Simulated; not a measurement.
# Ru2, PBE with spin-orbit coupling: a self-consistent calculation at fixed positions

Program: an electronic-structure code (development build), plane waves with its own PAW datasets. The cell matches entry 9017842 of the Crystallography Open Database, at 1.042 times its volume per atom.

## Input

Lengths are in Å, energies in eV and positions fractional. Keys for the starting density, mixing and convergence are left out.

```yaml
crystal:
  lattice:
    - [2.74306809, 0.0, 0.0]
    - [-1.37153404, 2.37556509, 0.0]
    - [0.0, 0.0, 4.34087636]
  atoms:
    - { symbol: Ru, position: [0.33333, 0.66667, 0.25], spin: 2, spin_axis: [0.0, 0.0, 1.0] }
    - { symbol: Ru, position: [0.66666, 0.33333, 0.75], spin: 2, spin_axis: [0.0, 0.0, 1.0] }
kpoints:
  mp_grid: { grid: [7, 7, 4], shift: [0.0, 0.0, 0.5] }
magnetization:
  noncollinear: true
  spin_orbit: true
scf:
  occupations: { method: fermi_dirac, width: 0.0194 }
hamiltonian:
  pseudopotentials: { kind: paw_fr }
  xc: pbe
basis:
  ecutwfc: 420
```

## Result

- Free energy: -11760.4848 eV per cell, -5880.2424 eV per atom (its zero depends on the PAW datasets)
- Energy extrapolated to zero smearing: -11760.4821 eV per cell
- Valence electrons: 32
- k-points at the start of the run: 16
- Spin: spinor wavefunctions
- Total spin moment of the cell: about (0.0, 0.0, 0.3) μB

Electrons near each atom are the smooth valence density's integral over a sphere (radii in Å: Ru 1.40). The spheres may overlap, only waves up to 11 Å⁻¹ are summed, and the values aren't ionic charges. The spin moments are the program's own, under a smooth weight round each atom that overlaps its neighbours', so an atom can show some of a neighbour's spin and they needn't add up to the total.

| Atom | Electrons | Spin moment (x, y, z), μB |
|---|---|---|
| Ru 1 | 15.30 | 0.00, 0.00, 0.12 |
| Ru 2 | 15.30 | 0.00, 0.00, 0.12 |

Long-wave Fourier components of the smooth valence density, as its integral over the cell times exp(-iG·r), in electrons:

| h k l | d, Å | Re | Im |
|---|---|---|---|
| 0 1 0 | 2.376 | -7.40 | 0.00 |
| 1 0 0 | 2.376 | -7.40 | 0.00 |
| 1 -1 0 | 2.376 | -7.40 | 0.00 |
| 0 0 2 | 2.170 | -13.0 | 0.00 |
| 0 1 1 | 2.084 | 10.6 | 0.00 |
| 0 1 -1 | 2.084 | -10.6 | 0.00 |
| 1 0 1 | 2.084 | -10.6 | 0.00 |
| 1 0 -1 | 2.084 | 10.6 | 0.00 |
| 1 -1 1 | 2.084 | 10.6 | 0.00 |
| 1 -1 -1 | 2.084 | -10.6 | 0.00 |
| 0 1 2 | 1.602 | 3.68 | 0.00 |
| 0 1 -2 | 1.602 | 3.68 | 0.00 |
| 1 0 2 | 1.602 | 3.68 | 0.00 |
| 1 0 -2 | 1.602 | 3.68 | 0.00 |

This state isn't known to be the ground state.
